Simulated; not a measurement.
# Ir2LiO6Ag3, r2SCAN: a self-consistent calculation at fixed positions

Program: an electronic-structure code (development build), plane waves with its own PAW datasets. The cell is strained, with displaced atoms. It was generated, and needn't be a real material. It carries a charge of +2 e.

## Input

Lengths are in Å, energies in eV and positions fractional. Keys for the starting density, mixing and convergence are left out.

```yaml
crystal:
  lattice:
    - [2.696389, 4.614364, -0.082039]
    - [2.622241, -4.571523, 0.048462]
    - [1.850118, 0.103709, -6.280977]
  atoms:
    - { symbol: Ir, position: [0.361583, 0.697936, 0.009857] }
    - { symbol: Ir, position: [0.640161, 0.29692, 0.017654] }
    - { symbol: Li, position: [0.001375, 0.99889, 0.00175] }
    - { symbol: O, position: [0.421059, 0.47139, 0.804324] }
    - { symbol: O, position: [0.591832, 0.604295, 0.156877] }
    - { symbol: O, position: [0.718034, 0.018991, 0.855496] }
    - { symbol: O, position: [0.976078, 0.29152, 0.192062] }
    - { symbol: O, position: [0.298569, 0.960167, 0.139232] }
    - { symbol: O, position: [0.027707, 0.661763, 0.815952] }
    - { symbol: Ag, position: [0.826779, 0.19884, 0.483719] }
    - { symbol: Ag, position: [0.113098, 0.830122, 0.563931] }
    - { symbol: Ag, position: [0.471402, 0.465753, 0.528209] }
kpoints:
  mp_grid: { grid: [4, 4, 3], shift: [0.5, 0.0, 0.5] }
magnetization:
  spin_polarized: false
scf:
  occupations: { method: fermi_dirac, width: 0.0211 }
  lower_state_search: "off"
hamiltonian:
  pseudopotentials: { kind: paw }
  xc: r2scan
total_charge: 2
basis:
  ecutwfc: 500
```

## Result

- Free energy: -50335.7066 eV per cell, -4194.6422 eV per atom (its zero depends on the PAW datasets)
- Energy extrapolated to zero smearing: -50335.6997 eV per cell
- Valence electrons: 128
- k-points at the start of the run: 24
- Spin: not polarised

Electrons near each atom are the smooth valence density's integral over a sphere (radii in Å: Ir 1.40, Li 1.40, O 0.95, Ag 1.40). The spheres may overlap, only waves up to 11 Å⁻¹ are summed, and the values aren't ionic charges.

| Atom | Electrons |
|---|---|
| Ir 1 | 16.78 |
| Ir 2 | 16.29 |
| Li 3 | 3.24 |
| O 4 | 5.72 |
| O 5 | 5.67 |
| O 6 | 5.77 |
| O 7 | 5.64 |
| O 8 | 5.90 |
| O 9 | 5.88 |
| Ag 10 | 18.16 |
| Ag 11 | 18.66 |
| Ag 12 | 18.28 |

Long-wave Fourier components of the smooth valence density, as the integral over the cell of the density times exp(-iG·r), in electrons:

| h k l | d, Å | Re | Im |
|---|---|---|---|
| 0 0 1 | 6.267 | -1.40 | 6.03 |
| 1 -1 0 | 4.591 | -9.78 | -0.73 |
| 1 0 0 | 4.467 | -11.7 | 1.46 |
| 0 1 0 | 4.439 | -11.5 | -2.34 |
| 1 0 1 | 4.207 | -13.5 | 1.13 |
| 0 1 1 | 4.113 | -11.7 | 4.99 |
| 1 -1 1 | 3.755 | -6.29 | 7.86 |
| 1 -1 -1 | 3.655 | -17.5 | 1.08 |
| 0 1 -1 | 3.274 | 8.24 | 8.06 |
| 1 0 -1 | 3.251 | -19.4 | -2.53 |
| 0 0 2 | 3.134 | 42.0 | -15.8 |
| 1 0 2 | 2.964 | -22.8 | 5.86 |
| 0 1 2 | 2.906 | 5.33 | -5.09 |
| 1 1 1 | 2.639 | -34.2 | -2.95 |

This state isn't known to be the ground state.
